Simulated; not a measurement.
# Tl2Pr6, a composed functional: a self-consistent calculation at fixed positions

Program: an electronic-structure code (development build), plane waves with its own PAW datasets. The cell is a known structure type with other elements put in, at an estimated volume. It was generated, and needn't be a real material.

## Input

Lengths are in Å, energies in eV and positions fractional. Keys for the starting density, mixing and convergence are left out.

```yaml
crystal:
  lattice:
    - [5.94760603, 0.0, 0.0]
    - [-2.97380301, 5.15078189, 0.0]
    - [0.0, 0.0, 10.54040667]
  atoms:
    - { symbol: Tl, position: [0.3333, 0.6667, 0.25] }
    - { symbol: Tl, position: [0.6666, 0.3333, 0.75] }
    - { symbol: Pr, position: [0.0, 0.0, 0.25] }
    - { symbol: Pr, position: [0.0, 0.0, 0.75] }
    - { symbol: Pr, position: [0.3333, 0.6667, 0.583] }
    - { symbol: Pr, position: [0.6666, 0.3333, 0.083] }
    - { symbol: Pr, position: [0.3333, 0.6667, 0.917] }
    - { symbol: Pr, position: [0.6667, 0.3334, 0.417] }
kpoints:
  mp_grid: { grid: [4, 4, 2], shift: [0.0, 0.0, 0.0] }
magnetization:
  spin_polarized: false
scf:
  occupations: { method: fermi_dirac, width: 0.0451 }
  lower_state_search: "off"
hamiltonian:
  pseudopotentials: { kind: paw }
  xc: { exchange: rpbe, correlation: pbe }
basis:
  ecutwfc: 420
```

## Result

- Free energy: -64579.3590 eV per cell, -8072.4199 eV per atom (its zero depends on the PAW datasets)
- Energy extrapolated to zero smearing: -64578.9641 eV per cell
- Valence electrons: 104
- k-points at the start of the run: 20
- Spin: not polarised

Electrons near each atom are the smooth valence density's integral over a sphere (radii in Å: Tl 1.40, Pr 1.40). The spheres may overlap, only waves up to 11 Å⁻¹ are summed, and the values aren't ionic charges.

| Atom | Electrons |
|---|---|
| Tl 1 | 11.30 |
| Tl 2 | 11.30 |
| Pr 3 | 10.34 |
| Pr 4 | 10.34 |
| Pr 5 | 10.37 |
| Pr 6 | 10.37 |
| Pr 7 | 10.37 |
| Pr 8 | 10.37 |

Long-wave Fourier components of the smooth valence density, as its integral over the cell times exp(-iG·r), in electrons:

| h k l | d, Å | Re | Im |
|---|---|---|---|
| 0 0 2 | 5.270 | -20.8 | 0.00 |
| 0 1 0 | 5.151 | -10.3 | 0.00 |
| 1 0 0 | 5.151 | -10.3 | -0.01 |
| 1 -1 0 | 5.151 | -10.3 | -0.01 |
| 0 1 1 | 4.628 | 1.93 | 0.00 |
| 0 1 -1 | 4.628 | -1.92 | 0.00 |
| 1 0 1 | 4.628 | -1.92 | -0.01 |
| 1 0 -1 | 4.628 | 1.91 | 0.00 |
| 1 -1 1 | 4.628 | 1.92 | 0.00 |
| 1 -1 -1 | 4.628 | -1.92 | 0.00 |
| 0 1 2 | 3.684 | -12.8 | 0.00 |
| 0 1 -2 | 3.684 | -12.8 | 0.00 |
| 1 0 2 | 3.684 | -12.8 | 0.00 |
| 1 0 -2 | 3.684 | -12.8 | 0.00 |

This state isn't known to be the ground state.
